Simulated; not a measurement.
# Eu2Zn2, PBE: a self-consistent calculation at fixed positions

Program: an electronic-structure code (development build), plane waves with its own PAW datasets. The cell is strained, with displaced atoms. It was generated, and needn't be a real material.

## Input

Lengths are in Å, energies in eV and positions fractional. Keys for the starting density, mixing and convergence are left out.

```yaml
crystal:
  lattice:
    - [3.880775, -0.002176, -3.870734]
    - [-0.000138, 3.868059, 0.002037]
    - [3.88884, 0.001899, 3.878799]
  atoms:
    - { symbol: Eu, position: [0.008171, 0.012046, 0.983396] }
    - { symbol: Eu, position: [0.48808, 0.998387, 0.495094] }
    - { symbol: Zn, position: [0.966835, 0.512657, 0.483455] }
    - { symbol: Zn, position: [0.520329, 0.522804, 0.034049] }
kpoints:
  mp_grid: { grid: [4, 5, 4], shift: [0.0, 0.5, 0.5] }
magnetization:
  spin_polarized: false
scf:
  occupations: { method: fermi_dirac }
  lower_state_search: "off"
hamiltonian:
  pseudopotentials: { kind: paw }
  xc: pbe
basis:
  ecutwfc: 420
```

## Result

- Free energy: -24158.6575 eV per cell, -6039.6644 eV per atom (its zero depends on the PAW datasets)
- Energy extrapolated to zero smearing: -24157.7906 eV per cell
- Valence electrons: 58
- k-points at the start of the run: 40
- Spin: not polarised

Electrons near each atom are the smooth valence density's integral over a sphere (radii in Å: Eu 1.40, Zn 1.40). The spheres may overlap, only waves up to 11 Å⁻¹ are summed, and the values aren't ionic charges.

| Atom | Electrons |
|---|---|
| Eu 1 | 14.65 |
| Eu 2 | 14.67 |
| Zn 3 | 11.04 |
| Zn 4 | 11.05 |

Long-wave Fourier components of the smooth valence density, as its integral over the cell times exp(-iG·r), in electrons:

| h k l | d, Å | Re | Im |
|---|---|---|---|
| 0 0 1 | 5.492 | -0.26 | -2.36 |
| 1 0 0 | 5.481 | -0.13 | 1.82 |
| 1 0 1 | 3.885 | 5.07 | 2.12 |
| 1 0 -1 | 3.875 | 4.05 | -3.13 |
| 0 1 0 | 3.868 | 4.21 | 1.37 |
| 0 1 1 | 3.164 | 0.56 | 3.11 |
| 1 -1 0 | 3.162 | 0.38 | -2.71 |
| 0 1 -1 | 3.162 | -0.28 | -3.77 |
| 1 1 0 | 3.159 | -0.29 | -5.54 |
| 0 0 2 | 2.746 | 32.6 | 0.71 |
| 1 -1 1 | 2.741 | 32.8 | 3.45 |
| 1 1 1 | 2.741 | 32.4 | -1.06 |
| 2 0 0 | 2.741 | 32.5 | 1.63 |
| 1 -1 -1 | 2.739 | 33.2 | 2.87 |

This state isn't known to be the ground state.
